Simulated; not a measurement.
# Hf4K4, PBE: a self-consistent calculation at fixed positions

Program: an electronic-structure code (development build), plane waves with its own PAW datasets. The cell is a known structure type with other elements put in, at an estimated volume. It was generated, and needn't be a real material.

## Input

Lengths are in Å, energies in eV and positions fractional. Keys for the starting density, mixing and convergence are left out.

```yaml
crystal:
  lattice:
    - [6.419667, 0.0, 0.0]
    - [-0.320545, 6.57747, 0.0]
    - [-1.414645, -1.976127, 6.433811]
  atoms:
    - { symbol: Hf, position: [0.198, 0.101, 0.286] }
    - { symbol: Hf, position: [0.802, 0.899, 0.714] }
    - { symbol: K, position: [0.675, 0.794, 0.166] }
    - { symbol: K, position: [0.325, 0.206, 0.834] }
    - { symbol: Hf, position: [0.877, 0.303, 0.049] }
    - { symbol: Hf, position: [0.123, 0.697, 0.951] }
    - { symbol: K, position: [0.281, 0.653, 0.489] }
    - { symbol: K, position: [0.719, 0.347, 0.511] }
kpoints:
  mp_grid: { grid: [3, 3, 3], shift: [0.5, 0.5, 0.5] }
magnetization:
  spin_polarized: false
scf:
  occupations: { method: fermi_dirac }
  lower_state_search: "off"
hamiltonian:
  pseudopotentials: { kind: paw }
  xc: pbe
basis:
  ecutwfc: 420
```

## Result

- Free energy: -69025.3074 eV per cell, -8628.1634 eV per atom (its zero depends on the PAW datasets)
- Energy extrapolated to zero smearing: -69025.0607 eV per cell
- Valence electrons: 140
- k-points at the start of the run: 14
- Spin: not polarised

Electrons near each atom are the smooth valence density's integral over a sphere (radii in Å: Hf 1.40, K 1.40). The spheres may overlap, only waves up to 11 Å⁻¹ are summed, and the values aren't ionic charges.

| Atom | Electrons |
|---|---|
| Hf 1 | 23.85 |
| Hf 2 | 23.85 |
| K 3 | 7.91 |
| K 4 | 7.91 |
| Hf 5 | 23.88 |
| Hf 6 | 23.88 |
| K 7 | 7.91 |
| K 8 | 7.91 |

Long-wave Fourier components of the smooth valence density, as its integral over the cell times exp(-iG·r), in electrons:

| h k l | d, Å | Re | Im |
|---|---|---|---|
| 0 0 1 | 6.434 | 26.8 | 0.00 |
| 0 1 0 | 6.288 | 17.9 | 0.00 |
| 1 0 0 | 6.243 | 38.7 | 0.00 |
| 0 1 -1 | 5.350 | 14.2 | 0.00 |
| 1 0 -1 | 5.100 | 48.3 | 0.00 |
| 1 -1 0 | 4.702 | -2.62 | 0.00 |
| 1 1 -1 | 4.266 | 53.2 | 0.00 |
| 1 1 0 | 4.200 | 4.26 | 0.00 |
| 1 0 1 | 4.043 | 4.17 | 0.00 |
| 0 1 1 | 3.954 | -34.6 | 0.00 |
| 1 -1 1 | 3.885 | -37.0 | 0.00 |
| 1 -1 -1 | 3.713 | -18.8 | 0.00 |
| 0 1 -2 | 3.281 | -41.1 | 0.00 |
| 0 2 -1 | 3.222 | -7.79 | 0.00 |

This state isn't known to be the ground state.
